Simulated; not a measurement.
# YbAs2Ni2, PBE with spin-orbit coupling: a self-consistent calculation at fixed positions

Program: an electronic-structure code (development build), plane waves with its own PAW datasets. The cell is a known structure type with other elements put in, at an estimated volume. It was generated, and needn't be a real material.

## Input

Lengths are in Å, energies in eV and positions fractional. Keys for the starting density, mixing and convergence are left out.

```yaml
crystal:
  lattice:
    - [0.0, 4.00624, 0.0]
    - [4.00624, 0.0, 0.0]
    - [2.00312, 2.00312, -4.87285]
  atoms:
    - { symbol: Yb, position: [0.0, 0.0, 0.0] }
    - { symbol: As, position: [0.375, 0.375, 0.25] }
    - { symbol: As, position: [0.625, 0.625, 0.75] }
    - { symbol: Ni, position: [0.75, 0.25, 0.5] }
    - { symbol: Ni, position: [0.25, 0.75, 0.5] }
kpoints:
  mp_grid: { grid: [5, 5, 4], shift: [0.5, 0.5, 0.0] }
magnetization:
  noncollinear: true
  spin_orbit: true
scf:
  occupations: { method: methfessel_paxton, width: 0.0128 }
hamiltonian:
  pseudopotentials: { kind: paw_fr }
  xc: pbe
basis:
  ecutwfc: 420
```

## Result

- Free energy: -35206.9962 eV per cell, -7041.3992 eV per atom (its zero depends on the PAW datasets)
- Energy extrapolated to zero smearing: -35206.9961 eV per cell
- Valence electrons: 90
- k-points at the start of the run: 33
- Spin: spinor wavefunctions, with every site's spin moment under 0.01 μB

Electrons near each atom are the smooth valence density's integral over a sphere (radii in Å: Yb 1.40, As 1.40, Ni 1.38). The spheres may overlap, only waves up to 11 Å⁻¹ are summed, and the values aren't ionic charges.

| Atom | Electrons |
|---|---|
| Yb 1 | 22.06 |
| As 2 | 14.46 |
| As 3 | 14.46 |
| Ni 4 | 17.93 |
| Ni 5 | 17.93 |

Long-wave Fourier components of the smooth valence density, as its integral over the cell times exp(-iG·r), in electrons:

| h k l | d, Å | Re | Im |
|---|---|---|---|
| 0 0 1 | 4.873 | -11.8 | 0.00 |
| 0 1 0 | 3.705 | 2.30 | 0.00 |
| 0 1 1 | 3.705 | 2.30 | 0.00 |
| 1 0 0 | 3.705 | 2.30 | 0.00 |
| 1 0 1 | 3.705 | 2.30 | 0.00 |
| 1 1 1 | 2.833 | 8.60 | 0.00 |
| 1 -1 0 | 2.833 | 8.60 | 0.00 |
| 0 1 2 | 2.523 | 27.1 | 0.00 |
| 0 1 -1 | 2.523 | 27.1 | 0.00 |
| 1 0 2 | 2.523 | 27.1 | 0.00 |
| 1 0 -1 | 2.523 | 27.1 | 0.00 |
| 1 1 0 | 2.449 | 38.6 | 0.00 |
| 1 1 2 | 2.449 | 38.6 | 0.00 |
| 1 -1 1 | 2.449 | 38.6 | 0.00 |

This state isn't known to be the ground state.
